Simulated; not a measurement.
# HfSn6Fe6, PBE: a self-consistent calculation at fixed positions

Program: an electronic-structure code (development build), plane waves with its own PAW datasets. The cell is a slab in vacuum. It was generated, and needn't be a real material.

## Input

Lengths are in Å, energies in eV and positions fractional. Keys for the starting density, mixing and convergence are left out.

```yaml
crystal:
  lattice:
    - [5.508919, 0.0, 0.0]
    - [0.22717, -8.526125, 0.0]
    - [0.0, 0.0, 20.4022534]
  atoms:
    - { symbol: Hf, position: [0.388425, 0.03868, 0.58337935] }
    - { symbol: Sn, position: [0.383809, 0.49595, 0.41959964] }
    - { symbol: Sn, position: [0.910648, 0.505239, 0.50724498] }
    - { symbol: Sn, position: [0.391307, 0.99249, 0.41662065] }
    - { symbol: Sn, position: [0.921082, 0.016759, 0.49999743] }
    - { symbol: Sn, position: [0.35408, 0.372635, 0.58252479] }
    - { symbol: Sn, position: [0.40465, 0.682957, 0.57906627] }
    - { symbol: Fe, position: [0.16229, 0.257377, 0.4549323] }
    - { symbol: Fe, position: [0.673584, 0.237418, 0.46216273] }
    - { symbol: Fe, position: [0.899421, 0.257541, 0.5782999] }
    - { symbol: Fe, position: [0.867897, 0.783305, 0.57066789] }
    - { symbol: Fe, position: [0.655999, 0.769948, 0.46149311] }
    - { symbol: Fe, position: [0.168854, 0.785797, 0.45643507] }
kpoints:
  mp_grid: { grid: [3, 2, 1], shift: [0.0, 0.0, 0.0] }
magnetization:
  spin_polarized: false
scf:
  occupations: { method: fermi_dirac }
  lower_state_search: "off"
hamiltonian:
  pseudopotentials: { kind: paw }
  xc: pbe
efield:
  axis: 3
  dipole_correction: true
basis:
  ecutwfc: 420
```

## Result

- Free energy: -78736.9528 eV per cell, -6056.6887 eV per atom (its zero depends on the PAW datasets)
- Energy extrapolated to zero smearing: -78736.4841 eV per cell
- Valence electrons: 206
- k-points at the start of the run: 4
- Spin: not polarised

Electrons near each atom are the smooth valence density's integral over a sphere (radii in Å: Hf 1.40, Sn 1.40, Fe 1.40). The spheres may overlap, only waves up to 11 Å⁻¹ are summed, and the values aren't ionic charges.

| Atom | Electrons |
|---|---|
| Hf 1 | 23.63 |
| Sn 2 | 12.21 |
| Sn 3 | 12.32 |
| Sn 4 | 12.42 |
| Sn 5 | 12.60 |
| Sn 6 | 12.32 |
| Sn 7 | 12.29 |
| Fe 8 | 15.57 |
| Fe 9 | 15.51 |
| Fe 10 | 15.41 |
| Fe 11 | 15.45 |
| Fe 12 | 15.52 |
| Fe 13 | 15.67 |

Long-wave Fourier components of the smooth valence density, as its integral over the cell times exp(-iG·r), in electrons:

| h k l | d, Å | Re | Im |
|---|---|---|---|
| 0 0 1 | 20.402 | -188 | 11.4 |
| 0 0 2 | 10.201 | 138 | -16.8 |
| 0 1 0 | 8.526 | 17.6 | -4.77 |
| 0 1 1 | 7.867 | -13.1 | 7.38 |
| 0 1 -1 | 7.867 | -18.3 | 0.21 |
| 0 0 3 | 6.801 | -73.8 | 12.9 |
| 0 1 2 | 6.542 | 6.43 | -7.15 |
| 0 1 -2 | 6.542 | 14.5 | 4.54 |
| 1 0 0 | 5.507 | -10.2 | -14.6 |
| 1 0 1 | 5.317 | 3.66 | 11.9 |
| 1 0 -1 | 5.317 | 8.14 | 8.84 |
| 0 1 3 | 5.317 | 0.02 | 4.23 |
| 0 1 -3 | 5.317 | -7.16 | -7.58 |
| 0 0 4 | 5.101 | 11.3 | 0.00 |

This state isn't known to be the ground state.
